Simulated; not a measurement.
# F2Ba2Rh2Cr, revPBE +U: a self-consistent calculation at fixed positions

Program: an electronic-structure code (development build), plane waves with its own PAW datasets. The cell is a known structure type with other elements put in, at an estimated volume. It was generated, and needn't be a real material.

## Input

Lengths are in Å, energies in eV and positions fractional. Keys for the starting density, mixing and convergence are left out.

```yaml
crystal:
  lattice:
    - [0.0, 4.275099, 0.0]
    - [4.275099, 0.0, 0.0]
    - [2.13755, 2.13755, -7.252478]
  atoms:
    - { symbol: F, position: [0.75, 0.25, 0.5], spin: 0.0 }
    - { symbol: F, position: [0.25, 0.75, 0.5], spin: 0.0 }
    - { symbol: Ba, position: [0.3652, 0.3652, 0.2696], spin: 0.0 }
    - { symbol: Ba, position: [0.6348, 0.6348, 0.7304], spin: 0.0 }
    - { symbol: Rh, position: [0.5, 0.0, 0.0], spin: -1.0 }
    - { symbol: Rh, position: [0.0, 0.5, 0.0], spin: 1.0 }
    - { symbol: Cr, position: [0.0, 0.0, 0.0], spin: -3.0 }
kpoints:
  mp_grid: { grid: [5, 5, 3], shift: [0.0, 0.0, 0.0] }
magnetization:
  spin_polarized: true
scf:
  occupations: { method: fermi_dirac }
hamiltonian:
  pseudopotentials: { kind: paw }
  xc: revpbe
  hubbard:
    projectors: all-electron-ortho-atomic
    sites:
      - { species: Cr, l: d, u: 7.21, j: 0.76 }
      - { species: Rh, l: d, u: 1.58, j: 0.8 }
    double_counting: amf
total_charge: -1
basis:
  ecutwfc: 420
```

## Result

- Free energy: -29721.2300 eV per cell, -4245.8900 eV per atom (its zero depends on the PAW datasets)
- Energy extrapolated to zero smearing: -29721.2060 eV per cell
- Valence electrons: 83
- k-points at the start of the run: 38
- Spin: collinear
- Total spin moment of the cell: about -0.2 μB

Electrons near each atom are the smooth valence density's integral over a sphere (radii in Å: F 0.96, Ba 1.40, Rh 1.40, Cr 1.40). The spheres may overlap, only waves up to 11 Å⁻¹ are summed, and the values aren't ionic charges. The spin moments are the program's own, from other spheres that don't overlap.

| Atom | Electrons | Spin moment, μB |
|---|---|---|
| F 1 | 6.72 | 0.00 |
| F 2 | 6.72 | 0.00 |
| Ba 3 | 7.60 | 0.00 |
| Ba 4 | 7.60 | 0.00 |
| Rh 5 | 17.00 | -0.07 |
| Rh 6 | 17.00 | -0.07 |
| Cr 7 | 14.91 | -0.03 |

Long-wave Fourier components of the smooth valence density, as its integral over the cell times exp(-iG·r), in electrons:

| h k l | d, Å | Re | Im |
|---|---|---|---|
| 0 0 1 | 7.253 | 28.8 | 0.00 |
| 0 1 1 | 4.101 | 3.85 | 0.00 |
| 1 0 1 | 4.101 | 3.85 | 0.00 |
| 0 1 0 | 4.101 | 3.85 | 0.00 |
| 1 0 0 | 4.101 | 3.85 | 0.00 |
| 0 0 2 | 3.626 | 38.2 | 0.00 |
| 0 1 2 | 3.203 | 16.2 | 0.00 |
| 1 0 2 | 3.203 | 16.2 | 0.00 |
| 0 1 -1 | 3.203 | 16.2 | 0.00 |
| 1 0 -1 | 3.203 | 16.2 | 0.00 |
| 1 1 1 | 3.023 | -16.5 | 0.00 |
| 1 -1 0 | 3.023 | -16.5 | 0.00 |
| 1 1 0 | 2.790 | -1.41 | 0.00 |
| 1 1 2 | 2.790 | -1.41 | 0.00 |

This state isn't known to be the ground state.
